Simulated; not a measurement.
# Gd2Os4, PBE: a self-consistent calculation at fixed positions

Program: an electronic-structure code (development build), plane waves with its own PAW datasets. The cell is a known structure type with other elements put in, then strained and with its atoms displaced. It was generated, and needn't be a real material.

## Input

Lengths are in Å, energies in eV and positions fractional. Keys for the starting density, mixing and convergence are left out.

```yaml
crystal:
  lattice:
    - [0.002034, 3.754068, 3.804212]
    - [3.85148, 0.115728, 3.690519]
    - [3.882569, 3.671462, 0.08464]
  atoms:
    - { symbol: Gd, position: [0.990844, 0.005863, 0.006503] }
    - { symbol: Gd, position: [0.256353, 0.233531, 0.241621] }
    - { symbol: Os, position: [0.668837, 0.603665, 0.636074] }
    - { symbol: Os, position: [0.13746, 0.638829, 0.601253] }
    - { symbol: Os, position: [0.619306, 0.644861, 0.114205] }
    - { symbol: Os, position: [0.662304, 0.149744, 0.587243] }
kpoints:
  mp_grid: { grid: [4, 4, 4], shift: [0.5, 0.5, 0.5] }
magnetization:
  spin_polarized: false
scf:
  occupations: { method: fermi_dirac }
  lower_state_search: "off"
hamiltonian:
  pseudopotentials: { kind: paw }
  xc: pbe
basis:
  ecutwfc: 420
```

## Result

- Free energy: -64189.4909 eV per cell, -10698.2485 eV per atom (its zero depends on the PAW datasets)
- Energy extrapolated to zero smearing: -64188.7754 eV per cell
- Valence electrons: 100
- k-points at the start of the run: 32
- Spin: not polarised

Electrons near each atom are the smooth valence density's integral over a sphere (radii in Å: Gd 1.40, Os 1.40). The spheres may overlap, only waves up to 11 Å⁻¹ are summed, and the values aren't ionic charges.

| Atom | Electrons |
|---|---|
| Gd 1 | 16.11 |
| Gd 2 | 16.09 |
| Os 3 | 15.10 |
| Os 4 | 15.09 |
| Os 5 | 15.14 |
| Os 6 | 15.15 |

Long-wave Fourier components of the smooth valence density, as its integral over the cell times exp(-iG·r), in electrons:

| h k l | d, Å | Re | Im |
|---|---|---|---|
| 1 1 1 | 4.398 | -5.01 | -4.13 |
| 1 0 0 | 4.394 | -0.16 | 7.12 |
| 0 0 1 | 4.259 | -4.49 | 0.49 |
| 0 1 0 | 4.213 | -2.61 | 2.27 |
| 0 1 1 | 3.866 | 1.28 | -3.02 |
| 1 1 0 | 3.701 | 3.47 | -1.37 |
| 1 0 1 | 3.651 | -5.54 | 0.60 |
| 1 0 -1 | 2.684 | 17.9 | -3.14 |
| 2 1 1 | 2.672 | 19.1 | 2.73 |
| 1 1 2 | 2.667 | 18.8 | 4.62 |
| 1 2 1 | 2.663 | 18.7 | 2.64 |
| 1 -1 0 | 2.642 | 17.7 | -1.81 |
| 0 1 -1 | 2.532 | 18.0 | 4.54 |
| 1 2 2 | 2.322 | 17.8 | -19.4 |

This state isn't known to be the ground state.
